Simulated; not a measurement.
# BAsO6F6Au, r2SCAN: a self-consistent calculation at fixed positions

Program: an electronic-structure code (development build), plane waves with its own PAW datasets. The cell is a stack of two films. It was generated, and needn't be a real material.

## Input

Lengths are in Å, energies in eV and positions fractional. Keys for the starting density, mixing and convergence are left out.

```yaml
crystal:
  lattice:
    - [4.841175, 0.016851, -0.027833]
    - [-1.652186, -4.447392, 0.04884]
    - [-0.05564, -0.085147, 9.608689]
  atoms:
    - { symbol: B, position: [0.088634, 0.070167, 0.177351] }
    - { symbol: As, position: [0.436717, 0.727379, 0.092713] }
    - { symbol: O, position: [0.35252, 0.341933, 0.301684] }
    - { symbol: O, position: [0.692555, 0.007008, 0.227955] }
    - { symbol: O, position: [0.97809, 0.64129, 0.136596] }
    - { symbol: O, position: [0.343502, 0.283151, 0.046279] }
    - { symbol: F, position: [0.339324, 0.157856, 0.426991] }
    - { symbol: F, position: [0.319572, 0.513191, 0.770029] }
    - { symbol: Au, position: [0.228376, 0.800188, 0.894544] }
    - { symbol: F, position: [0.570587, 0.024875, 0.843934] }
    - { symbol: F, position: [0.896728, 0.576726, 0.935705] }
    - { symbol: O, position: [0.896905, 0.288097, 0.570926] }
    - { symbol: O, position: [0.745483, 0.371035, 0.628403] }
    - { symbol: F, position: [0.053356, 0.913214, 0.70474] }
    - { symbol: F, position: [0.614872, 0.7757, 0.501927] }
kpoints:
  mp_grid: { grid: [4, 4, 2], shift: [0.0, 0.0, 0.0] }
magnetization:
  spin_polarized: false
scf:
  occupations: { method: fermi_dirac }
  lower_state_search: "off"
hamiltonian:
  pseudopotentials: { kind: paw }
  xc: r2scan
basis:
  ecutwfc: 500
```

## Result

- Free energy: -26419.3488 eV per cell, -1761.2899 eV per atom (its zero depends on the PAW datasets)
- Energy extrapolated to zero smearing: -26419.1850 eV per cell
- Valence electrons: 115
- k-points at the start of the run: 20
- Spin: not polarised

Electrons near each atom are the smooth valence density's integral over a sphere (radii in Å: B 1.15, As 1.40, O 0.95, F 0.96, Au 1.40). The spheres may overlap, only waves up to 11 Å⁻¹ are summed, and the values aren't ionic charges.

| Atom | Electrons |
|---|---|
| B 1 | 2.21 |
| As 2 | 14.17 |
| O 3 | 5.47 |
| O 4 | 5.43 |
| O 5 | 5.41 |
| O 6 | 5.50 |
| F 7 | 6.63 |
| F 8 | 6.62 |
| Au 9 | 19.72 |
| F 10 | 6.93 |
| F 11 | 7.05 |
| O 12 | 6.11 |
| O 13 | 6.11 |
| F 14 | 6.59 |
| F 15 | 6.45 |

Long-wave Fourier components of the smooth valence density, as its integral over the cell times exp(-iG·r), in electrons:

| h k l | d, Å | Re | Im |
|---|---|---|---|
| 0 0 1 | 9.607 | 22.2 | 8.96 |
| 0 0 2 | 4.803 | 5.32 | 0.03 |
| 1 0 0 | 4.532 | -11.9 | -17.5 |
| 0 1 0 | 4.441 | 2.06 | 17.9 |
| 1 0 -1 | 4.106 | -4.44 | -28.1 |
| 1 0 1 | 4.092 | 0.61 | -6.94 |
| 0 1 1 | 4.059 | -10.3 | 25.0 |
| 0 1 -1 | 4.004 | 3.45 | 24.5 |
| 1 -1 0 | 3.938 | -12.4 | -0.43 |
| 1 -1 -1 | 3.670 | -24.5 | 11.6 |
| 1 -1 1 | 3.619 | -8.65 | -15.9 |
| 1 0 -2 | 3.304 | -19.2 | 5.81 |
| 0 1 2 | 3.290 | -6.31 | 14.1 |
| 1 0 2 | 3.289 | 10.9 | -3.24 |

This state isn't known to be the ground state.
